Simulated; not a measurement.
# H8F2N2, r2SCAN: a self-consistent calculation at fixed positions

Program: an electronic-structure code (development build), plane waves with its own PAW datasets. The cell is strained, with displaced atoms. It was generated, and needn't be a real material.

## Input

Lengths are in Å, energies in eV and positions fractional. Keys for the starting density, mixing and convergence are left out.

```yaml
crystal:
  lattice:
    - [2.133041, 3.691857, 0.000837]
    - [-2.136596, 3.693909, -0.00228]
    - [0.00503, -0.001344, 6.885256]
  atoms:
    - { symbol: H, position: [0.425809, 0.111453, 0.438318] }
    - { symbol: H, position: [0.909373, 0.532246, 0.898454] }
    - { symbol: H, position: [0.482115, 0.452976, 0.421656] }
    - { symbol: H, position: [0.519066, 0.924927, 0.938694] }
    - { symbol: H, position: [0.08013, 0.446486, 0.429876] }
    - { symbol: H, position: [0.547082, 0.533803, 0.941234] }
    - { symbol: H, position: [0.328929, 0.325284, 0.211198] }
    - { symbol: H, position: [0.640786, 0.653085, 0.712503] }
    - { symbol: F, position: [0.31863, 0.348693, 0.993087] }
    - { symbol: F, position: [0.654168, 0.694289, 0.500177] }
    - { symbol: "N", position: [0.322331, 0.313891, 0.379592] }
    - { symbol: "N", position: [0.658727, 0.677574, 0.872537] }
kpoints:
  mp_grid: { grid: [5, 5, 3], shift: [0.5, 0.5, 0.5] }
magnetization:
  spin_polarized: false
scf:
  occupations: { method: cold, width: 0.0743 }
  lower_state_search: "off"
hamiltonian:
  pseudopotentials: { kind: paw }
  xc: r2scan
basis:
  ecutwfc: 500
```

## Result

- Free energy: -2519.8946 eV per cell, -209.9912 eV per atom (its zero depends on the PAW datasets)
- Energy extrapolated to zero smearing: -2519.8946 eV per cell
- Valence electrons: 32
- k-points at the start of the run: 38
- Spin: not polarised

Electrons near each atom are the smooth valence density's integral over a sphere (radii in Å: H 0.66, F 0.96, N 1.02). The spheres may overlap, only waves up to 11 Å⁻¹ are summed, and the values aren't ionic charges.

| Atom | Electrons |
|---|---|
| H 1 | 1.36 |
| H 2 | 1.11 |
| H 3 | 0.76 |
| H 4 | 0.94 |
| H 5 | 1.08 |
| H 6 | 0.90 |
| H 7 | 0.74 |
| H 8 | 0.81 |
| F 9 | 6.76 |
| F 10 | 6.77 |
| N 11 | 5.77 |
| N 12 | 5.72 |

Long-wave Fourier components of the smooth valence density, as its integral over the cell times exp(-iG·r), in electrons:

| h k l | d, Å | Re | Im |
|---|---|---|---|
| 0 0 1 | 6.885 | -0.20 | 0.51 |
| 0 1 0 | 3.698 | -11.0 | 0.42 |
| 1 0 0 | 3.695 | -12.0 | -0.87 |
| 1 1 0 | 3.693 | -13.1 | -0.39 |
| 0 0 2 | 3.443 | 13.1 | 10.5 |
| 0 1 -1 | 3.260 | 4.66 | -3.98 |
| 1 0 1 | 3.257 | -5.24 | -4.96 |
| 0 1 1 | 3.256 | -7.46 | -4.82 |
| 1 1 -1 | 3.255 | -4.49 | 4.41 |
| 1 0 -1 | 3.254 | 6.35 | -4.12 |
| 1 1 1 | 3.254 | 6.52 | 4.86 |
| 0 1 -2 | 2.522 | -5.21 | 3.77 |
| 1 0 2 | 2.520 | -4.70 | -4.26 |
| 1 1 -2 | 2.519 | -5.61 | 4.82 |

This state isn't known to be the ground state.
